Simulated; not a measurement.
# Se4Cr2K2, a composed functional: a self-consistent calculation at fixed positions

Program: an electronic-structure code (development build), plane waves with its own PAW datasets. The cell is strained, with displaced atoms. It was generated, and needn't be a real material.

## Input

Lengths are in Å, energies in eV and positions fractional. Keys for the starting density, mixing and convergence are left out.

```yaml
crystal:
  lattice:
    - [3.069272, 5.461926, -0.116778]
    - [3.292646, -1.949619, -0.016704]
    - [-1.039547, 1.982392, -6.95914]
  atoms:
    - { symbol: Se, position: [0.402326, 0.291237, 0.168964] }
    - { symbol: Se, position: [0.872897, 0.887964, 0.153529] }
    - { symbol: Se, position: [0.101605, 0.119149, 0.797312] }
    - { symbol: Se, position: [0.663602, 0.612331, 0.839807] }
    - { symbol: Cr, position: [0.260219, 0.707664, 0.956928] }
    - { symbol: Cr, position: [0.793586, 0.29721, 0.984736] }
    - { symbol: K, position: [0.996366, 0.471218, 0.501905] }
    - { symbol: K, position: [0.474906, 0.01055, 0.485407] }
kpoints:
  mp_grid: { grid: [3, 5, 3], shift: [0.0, 0.0, 0.5] }
magnetization:
  spin_polarized: false
scf:
  occupations: { method: cold, width: 0.0433 }
  lower_state_search: "off"
hamiltonian:
  pseudopotentials: { kind: paw }
  xc:
    exchange: { pbe: { weight: 1.0, kappa: 0.811, mu: 0.206 } }
    correlation: pbe
basis:
  ecutwfc: 420
```

## Result

- Free energy: -31665.9333 eV per cell, -3958.2417 eV per atom (its zero depends on the PAW datasets)
- Energy extrapolated to zero smearing: -31665.9326 eV per cell
- Valence electrons: 110
- k-points at the start of the run: 23
- Spin: not polarised

Electrons near each atom are the smooth valence density's integral over a sphere (radii in Å: Se 1.40, Cr 1.40, K 1.40). The spheres may overlap, only waves up to 11 Å⁻¹ are summed, and the values aren't ionic charges.

| Atom | Electrons |
|---|---|
| Se 1 | 15.09 |
| Se 2 | 15.27 |
| Se 3 | 15.41 |
| Se 4 | 15.45 |
| Cr 5 | 13.27 |
| Cr 6 | 14.32 |
| K 7 | 7.96 |
| K 8 | 7.94 |

Long-wave Fourier components of the smooth valence density, as its integral over the cell times exp(-iG·r), in electrons:

| h k l | d, Å | Re | Im |
|---|---|---|---|
| 0 0 1 | 6.944 | 37.4 | 5.57 |
| 1 0 0 | 6.157 | 5.08 | 4.30 |
| 1 0 1 | 5.098 | 2.79 | 14.0 |
| 1 0 -1 | 4.234 | 0.70 | -0.68 |
| 0 1 0 | 3.697 | 0.04 | -5.78 |
| 0 1 -1 | 3.679 | -0.10 | 7.63 |
| 0 0 2 | 3.472 | 4.41 | 4.23 |
| 1 0 2 | 3.296 | -0.34 | 1.62 |
| 1 -1 1 | 3.263 | 7.07 | -1.39 |
| 1 1 0 | 3.207 | 4.37 | -5.33 |
| 1 -1 0 | 3.134 | 12.5 | -5.93 |
| 2 0 0 | 3.078 | -6.08 | 9.21 |
| 1 1 -1 | 3.062 | -12.4 | -6.37 |
| 2 0 1 | 3.029 | 8.52 | -0.65 |

This state isn't known to be the ground state.
